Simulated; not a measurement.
# H, a composed functional: a self-consistent calculation at fixed positions

Program: an electronic-structure code (development build), plane waves with its own PAW datasets. The cell is a known structure type with other elements put in, at an estimated volume. It was generated, and needn't be a real material.

## Input

Lengths are in Å, energies in eV and positions fractional. Keys for the starting density, mixing and convergence are left out.

```yaml
crystal:
  lattice:
    - [-1.170343, 1.170343, 1.170343]
    - [1.170343, -1.170343, 1.170343]
    - [1.170343, 1.170343, -1.170343]
  atoms:
    - { symbol: H, position: [0.0, 0.0, 0.0] }
kpoints:
  mp_grid: { grid: [10, 10, 10], shift: [0.0, 0.0, 0.0] }
magnetization:
  spin_polarized: false
scf:
  occupations: { method: fermi_dirac, width: 0.0384 }
  lower_state_search: "off"
hamiltonian:
  pseudopotentials: { kind: paw }
  xc:
    exchange: { pbe: { weight: 1.0, kappa: 0.814, mu: 0.1791 } }
    correlation: lyp
basis:
  ecutwfc: 420
```

## Result

- Free energy: -13.9099 eV per cell, -13.9099 eV per atom (its zero depends on the PAW datasets)
- Energy extrapolated to zero smearing: -13.9090 eV per cell
- Valence electrons: 1
- k-points at the start of the run: 47
- Spin: not polarised

Electrons near each atom are the smooth valence density's integral over a sphere (radii in Å: H 0.66). The spheres may overlap, only waves up to 11 Å⁻¹ are summed, and the values aren't ionic charges.

| Atom | Electrons |
|---|---|
| H 1 | 0.42 |

Long-wave Fourier components of the smooth valence density, as its integral over the cell times exp(-iG·r), in electrons:

| h k l | d, Å | Re | Im |
|---|---|---|---|
| 0 0 1 | 1.655 | 0.20 | 0.00 |
| 0 1 0 | 1.655 | 0.20 | 0.00 |
| 0 1 -1 | 1.655 | 0.20 | 0.00 |
| 1 0 0 | 1.655 | 0.20 | 0.00 |
| 1 0 -1 | 1.655 | 0.20 | 0.00 |
| 1 -1 0 | 1.655 | 0.20 | 0.00 |
| 1 1 -1 | 1.170 | 0.09 | 0.00 |
| 1 -1 1 | 1.170 | 0.09 | 0.00 |
| 1 -1 -1 | 1.170 | 0.09 | 0.00 |
| 0 1 1 | 0.956 | 0.05 | 0.00 |
| 0 1 -2 | 0.956 | 0.05 | 0.00 |
| 0 2 -1 | 0.956 | 0.05 | 0.00 |
| 1 0 1 | 0.956 | 0.05 | 0.00 |
| 1 0 -2 | 0.956 | 0.05 | 0.00 |

This state isn't known to be the ground state.
